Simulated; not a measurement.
# AuY, PBE: a self-consistent calculation at fixed positions

Program: an electronic-structure code (development build), plane waves with its own PAW datasets. The cell matches entry 1510318 of the Crystallography Open Database, at 1.004 times its volume per atom.

## Input

Lengths are in Å, energies in eV and positions fractional. Keys for the starting density, mixing and convergence are left out.

```yaml
crystal:
  lattice:
    - [3.56332543, 0.0, 0.0]
    - [0.0, 3.56332543, 0.0]
    - [0.0, 0.0, 3.56332543]
  atoms:
    - { symbol: Au, position: [0.0, 0.0, 0.0] }
    - { symbol: "Y", position: [0.5, 0.5, 0.5] }
kpoints:
  mp_grid: { grid: [5, 5, 5], shift: [0.5, 0.5, 0.5] }
magnetization:
  spin_polarized: false
scf:
  occupations: { method: fermi_dirac, width: 0.0203 }
  lower_state_search: "off"
hamiltonian:
  pseudopotentials: { kind: paw }
  xc: pbe
basis:
  ecutwfc: 420
```

## Result

- Free energy: -16999.6513 eV per cell, -8499.8256 eV per atom (its zero depends on the PAW datasets)
- Energy extrapolated to zero smearing: -16999.6493 eV per cell
- Valence electrons: 30
- k-points at the start of the run: 10
- Spin: not polarised

Electrons near each atom are the smooth valence density's integral over a sphere (radii in Å: Au 1.40, Y 1.40). The spheres may overlap, only waves up to 11 Å⁻¹ are summed, and the values aren't ionic charges.

| Atom | Electrons |
|---|---|
| Au 1 | 17.91 |
| Y 2 | 8.88 |

Long-wave Fourier components of the smooth valence density, as its integral over the cell times exp(-iG·r), in electrons:

| h k l | d, Å | Re | Im |
|---|---|---|---|
| 0 0 1 | 3.563 | 7.17 | 0.00 |
| 0 1 0 | 3.563 | 7.17 | 0.00 |
| 1 0 0 | 3.563 | 7.17 | 0.00 |
| 0 1 1 | 2.520 | 13.9 | 0.00 |
| 0 1 -1 | 2.520 | 13.9 | 0.00 |
| 1 0 1 | 2.520 | 13.9 | 0.00 |
| 1 0 -1 | 2.520 | 13.9 | 0.00 |
| 1 1 0 | 2.520 | 13.9 | 0.00 |
| 1 -1 0 | 2.520 | 13.9 | 0.00 |
| 1 1 1 | 2.057 | 4.22 | 0.00 |
| 1 1 -1 | 2.057 | 4.22 | 0.00 |
| 1 -1 1 | 2.057 | 4.22 | 0.00 |
| 1 -1 -1 | 2.057 | 4.22 | 0.00 |
| 0 0 2 | 1.782 | 7.79 | 0.00 |

This state isn't known to be the ground state.
